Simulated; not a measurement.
# I4Cu2Hg, PBE: a self-consistent calculation at fixed positions

Program: an electronic-structure code (development build), plane waves with its own PAW datasets. The cell matches entry 1537361 of the Crystallography Open Database, at 1.014 times its volume per atom.

## Input

Lengths are in Å, energies in eV and positions fractional. Keys for the starting density, mixing and convergence are left out.

```yaml
crystal:
  lattice:
    - [0.0, 6.120907, 0.0]
    - [6.120907, 0.0, 0.0]
    - [3.060453, 3.060453, -6.150547]
  atoms:
    - { symbol: I, position: [0.4, 0.4, 0.74] }
    - { symbol: I, position: [0.6, 0.14, 0.26] }
    - { symbol: I, position: [0.86, 0.86, 0.74] }
    - { symbol: I, position: [0.14, 0.6, 0.26] }
    - { symbol: Cu, position: [0.75, 0.25, 0.5] }
    - { symbol: Cu, position: [0.25, 0.75, 0.5] }
    - { symbol: Hg, position: [0.0, 0.0, 0.0] }
kpoints:
  mp_grid: { grid: [4, 4, 3], shift: [0.0, 0.0, 0.5] }
magnetization:
  spin_polarized: false
scf:
  occupations: { method: fermi_dirac }
  lower_state_search: "off"
hamiltonian:
  pseudopotentials: { kind: paw }
  xc: pbe
basis:
  ecutwfc: 420
```

## Result

- Free energy: -57116.9725 eV per cell, -8159.5675 eV per atom (its zero depends on the PAW datasets)
- Energy extrapolated to zero smearing: -57116.9713 eV per cell
- Valence electrons: 126
- k-points at the start of the run: 17
- Spin: not polarised

Electrons near each atom are the smooth valence density's integral over a sphere (radii in Å: I 1.40, Cu 1.40, Hg 1.40). The spheres may overlap, only waves up to 11 Å⁻¹ are summed, and the values aren't ionic charges.

| Atom | Electrons |
|---|---|
| I 1 | 15.13 |
| I 2 | 15.13 |
| I 3 | 15.13 |
| I 4 | 15.13 |
| Cu 5 | 18.42 |
| Cu 6 | 18.42 |
| Hg 7 | 18.53 |

Long-wave Fourier components of the smooth valence density, as its integral over the cell times exp(-iG·r), in electrons:

| h k l | d, Å | Re | Im |
|---|---|---|---|
| 0 0 1 | 6.151 | -21.4 | 0.00 |
| 0 1 1 | 5.480 | 12.1 | 0.00 |
| 1 0 1 | 5.480 | 12.1 | 0.00 |
| 0 1 0 | 5.480 | 12.1 | 0.00 |
| 1 0 0 | 5.480 | 12.1 | 0.00 |
| 1 1 1 | 4.328 | -16.6 | 0.00 |
| 1 -1 0 | 4.328 | -16.6 | 0.00 |
| 1 1 0 | 3.540 | 45.2 | 45.0 |
| 1 1 2 | 3.540 | 45.2 | -45.0 |
| 1 -1 1 | 3.540 | 45.2 | 45.0 |
| 1 -1 -1 | 3.540 | 45.2 | -45.0 |
| 0 1 2 | 3.407 | 17.9 | 0.00 |
| 0 1 -1 | 3.407 | 17.9 | 0.00 |
| 1 0 2 | 3.407 | 17.9 | 0.00 |

This state isn't known to be the ground state.
